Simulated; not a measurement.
# O, PBE: a self-consistent calculation at fixed positions

Program: an electronic-structure code (development build), plane waves with its own PAW datasets. The cell is a known structure type with other elements put in, at an estimated volume. It was generated, and needn't be a real material.

## Input

Lengths are in Å, energies in eV and positions fractional. Keys for the starting density, mixing and convergence are left out.

```yaml
crystal:
  lattice:
    - [-1.226976, 1.226976, 1.226976]
    - [1.226976, -1.226976, 1.226976]
    - [1.226976, 1.226976, -1.226976]
  atoms:
    - { symbol: O, position: [0.0, 0.0, 0.0] }
kpoints:
  mp_grid: { grid: [10, 10, 10], shift: [0.5, 0.5, 0.5] }
magnetization:
  spin_polarized: false
scf:
  occupations: { method: methfessel_paxton, width: 0.1112 }
  lower_state_search: "off"
hamiltonian:
  pseudopotentials: { kind: paw }
  xc: pbe
basis:
  ecutwfc: 420
```

## Result

- Free energy: -562.4191 eV per cell, -562.4191 eV per atom (its zero depends on the PAW datasets)
- Energy extrapolated to zero smearing: -562.4192 eV per cell
- Valence electrons: 6
- k-points at the start of the run: 44
- Spin: not polarised

Electrons near each atom are the smooth valence density's integral over a sphere (radii in Å: O 0.95). The spheres may overlap, only waves up to 11 Å⁻¹ are summed, and the values aren't ionic charges.

| Atom | Electrons |
|---|---|
| O 1 | 5.15 |

Long-wave Fourier components of the smooth valence density, as its integral over the cell times exp(-iG·r), in electrons:

| h k l | d, Å | Re | Im |
|---|---|---|---|
| 0 0 1 | 1.735 | 2.30 | 0.00 |
| 0 1 0 | 1.735 | 2.30 | 0.00 |
| 0 1 -1 | 1.735 | 2.30 | 0.00 |
| 1 0 0 | 1.735 | 2.30 | 0.00 |
| 1 0 -1 | 1.735 | 2.30 | 0.00 |
| 1 -1 0 | 1.735 | 2.30 | 0.00 |
| 1 1 -1 | 1.227 | 1.04 | 0.00 |
| 1 -1 1 | 1.227 | 1.04 | 0.00 |
| 1 -1 -1 | 1.227 | 1.04 | 0.00 |
| 0 1 1 | 1.002 | 0.53 | 0.00 |
| 0 1 -2 | 1.002 | 0.53 | 0.00 |
| 0 2 -1 | 1.002 | 0.53 | 0.00 |
| 1 0 1 | 1.002 | 0.53 | 0.00 |
| 1 0 -2 | 1.002 | 0.53 | 0.00 |

This state isn't known to be the ground state.
